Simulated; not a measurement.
# Li4Te8Ga4, r2SCAN: a self-consistent calculation at fixed positions

Program: an electronic-structure code (development build), plane waves with its own PAW datasets. The cell is a slab in vacuum. It was generated, and needn't be a real material.

## Input

Lengths are in Å, energies in eV and positions fractional. Keys for the starting density, mixing and convergence are left out.

```yaml
crystal:
  lattice:
    - [5.806088, 0.0, 0.0]
    - [2.868249, 6.381054, 0.0]
    - [0.0, 0.0, 27.04119471]
  atoms:
    - { symbol: Li, position: [0.945037, 0.146583, 0.35938536] }
    - { symbol: Li, position: [0.796275, 0.517142, 0.56636371] }
    - { symbol: Li, position: [0.239045, 0.549932, 0.31433522] }
    - { symbol: Li, position: [0.069496, 0.922139, 0.51419032] }
    - { symbol: Te, position: [0.30204, 0.019753, 0.43574357] }
    - { symbol: Te, position: [0.077541, 0.440112, 0.63576519] }
    - { symbol: Te, position: [0.973, 0.595907, 0.48167492] }
    - { symbol: Te, position: [0.768866, 0.038191, 0.68566478] }
    - { symbol: Te, position: [0.829717, 0.864412, 0.34242859] }
    - { symbol: Te, position: [0.687741, 0.25154, 0.53880185] }
    - { symbol: Te, position: [0.526018, 0.437578, 0.38188892] }
    - { symbol: Te, position: [0.380787, 0.835522, 0.58640265] }
    - { symbol: Ga, position: [0.372175, 0.300141, 0.46465986] }
    - { symbol: Ga, position: [0.211457, 0.73512, 0.66112332] }
    - { symbol: Ga, position: [0.649667, 0.732337, 0.40925928] }
    - { symbol: Ga, position: [0.497962, 0.120034, 0.60739219] }
kpoints:
  mp_grid: { grid: [4, 3, 1], shift: [0.5, 0.5, 0.0] }
magnetization:
  spin_polarized: false
scf:
  occupations: { method: fermi_dirac }
  lower_state_search: "off"
hamiltonian:
  pseudopotentials: { kind: paw }
  xc: r2scan
efield:
  axis: 3
  dipole_correction: true
  amplitude: -0.241
basis:
  ecutwfc: 500
```

## Result

- Free energy: -71945.9463 eV per cell, -4496.6216 eV per atom (its zero depends on the PAW datasets)
- Energy extrapolated to zero smearing: -71945.9266 eV per cell
- Valence electrons: 192
- k-points at the start of the run: 6
- Spin: not polarised

Electrons near each atom are the smooth valence density's integral over a sphere (radii in Å: Li 1.40, Te 1.40, Ga 1.40). The spheres may overlap, only waves up to 11 Å⁻¹ are summed, and the values aren't ionic charges.

| Atom | Electrons |
|---|---|
| Li 1 | 2.89 |
| Li 2 | 3.30 |
| Li 3 | 2.72 |
| Li 4 | 2.90 |
| Te 5 | 14.47 |
| Te 6 | 14.22 |
| Te 7 | 14.33 |
| Te 8 | 14.14 |
| Te 9 | 14.31 |
| Te 10 | 14.33 |
| Te 11 | 14.32 |
| Te 12 | 14.35 |
| Ga 13 | 12.36 |
| Ga 14 | 11.95 |
| Ga 15 | 12.44 |
| Ga 16 | 12.26 |

Long-wave Fourier components of the smooth valence density, as its integral over the cell times exp(-iG·r), in electrons:

| h k l | d, Å | Re | Im |
|---|---|---|---|
| 0 0 1 | 27.041 | -146 | 12.3 |
| 0 0 2 | 13.521 | 45.4 | -7.60 |
| 0 0 3 | 9.014 | 31.9 | -10.2 |
| 0 0 4 | 6.760 | -44.7 | 22.4 |
| 0 1 0 | 6.381 | 7.80 | 5.44 |
| 0 1 1 | 6.210 | 6.67 | 9.59 |
| 0 1 -1 | 6.210 | -8.70 | -8.68 |
| 0 1 2 | 5.771 | -20.0 | -21.3 |
| 0 1 -2 | 5.771 | -0.80 | -3.69 |
| 0 0 5 | 5.408 | 14.6 | -18.6 |
| 1 0 0 | 5.296 | -16.9 | 3.85 |
| 1 1 0 | 5.274 | -10.2 | 27.6 |
| 0 1 3 | 5.208 | 18.2 | 21.9 |
| 0 1 -3 | 5.208 | 5.94 | 16.7 |

This state isn't known to be the ground state.
